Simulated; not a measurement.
# Bi2Te2S, PBE0: a self-consistent calculation at fixed positions

Program: an electronic-structure code (development build), plane waves with its own PAW datasets. The cell is strained, with displaced atoms. It was generated, and needn't be a real material.

## Input

Lengths are in Å, energies in eV and positions fractional. Keys for the starting density, mixing and convergence are left out.

```yaml
crystal:
  lattice:
    - [0.897122, -4.153893, 0.001433]
    - [0.898235, -1.980235, -3.679444]
    - [9.324808, 4.151421, -0.005998]
  atoms:
    - { symbol: Bi, position: [0.782139, 0.611993, 0.182245] }
    - { symbol: Bi, position: [0.200866, 0.429714, 0.835761] }
    - { symbol: Te, position: [0.569043, 0.216449, 0.353135] }
    - { symbol: Te, position: [0.472631, 0.734325, 0.6257] }
    - { symbol: S, position: [0.02489, 0.006956, 0.001665] }
kpoints:
  mp_grid: { grid: [3, 3, 1], shift: [0, 0, 0] }
magnetization:
  spin_polarized: false
scf:
  occupations: { method: fermi_dirac }
hamiltonian:
  pseudopotentials: { kind: paw }
  xc: pbe0
basis:
  ecutwfc: 420
```

## Result

The hybrid ran on the mesh above. Its free energy and density were then corrected to a 5×5×2 mesh, by adding the change that a PBE run showed between the two meshes.

- Free energy: -39665.0619 eV per cell, -7933.0124 eV per atom (its zero depends on the PAW datasets)
- Valence electrons: 68
- k-points at the start of the run: 5
- Spin: not polarised

Electrons near each atom are the smooth valence density's integral over a sphere (radii in Å: Bi 1.40, Te 1.40, S 1.32). The spheres may overlap, only waves up to 11 Å⁻¹ are summed, and the values aren't ionic charges.

| Atom | Electrons |
|---|---|
| Bi 1 | 12.66 |
| Bi 2 | 12.57 |
| Te 3 | 14.07 |
| Te 4 | 14.01 |
| S 5 | 5.24 |

Long-wave Fourier components of the smooth valence density, as its integral over the cell times exp(-iG·r), in electrons:

| h k l | d, Å | Re | Im |
|---|---|---|---|
| 0 0 1 | 9.913 | -1.30 | -2.05 |
| 0 0 2 | 4.957 | -12.0 | 0.75 |
| 0 1 0 | 3.680 | -11.0 | 2.05 |
| 1 1 0 | 3.661 | -5.04 | 0.49 |
| 1 0 -1 | 3.659 | -1.81 | -3.70 |
| 0 1 1 | 3.599 | -11.6 | -4.19 |
| 1 0 0 | 3.582 | -12.4 | 2.42 |
| 1 1 -1 | 3.576 | -11.1 | 0.06 |
| 0 1 -1 | 3.318 | 2.66 | 2.32 |
| 1 1 1 | 3.308 | -1.42 | 2.59 |
| 0 0 3 | 3.304 | 3.02 | 6.20 |
| 1 0 -2 | 3.300 | -4.42 | -5.38 |
| 0 1 2 | 3.148 | 35.9 | 1.58 |
| 1 0 1 | 3.138 | 35.3 | -1.62 |

This state isn't known to be the ground state.
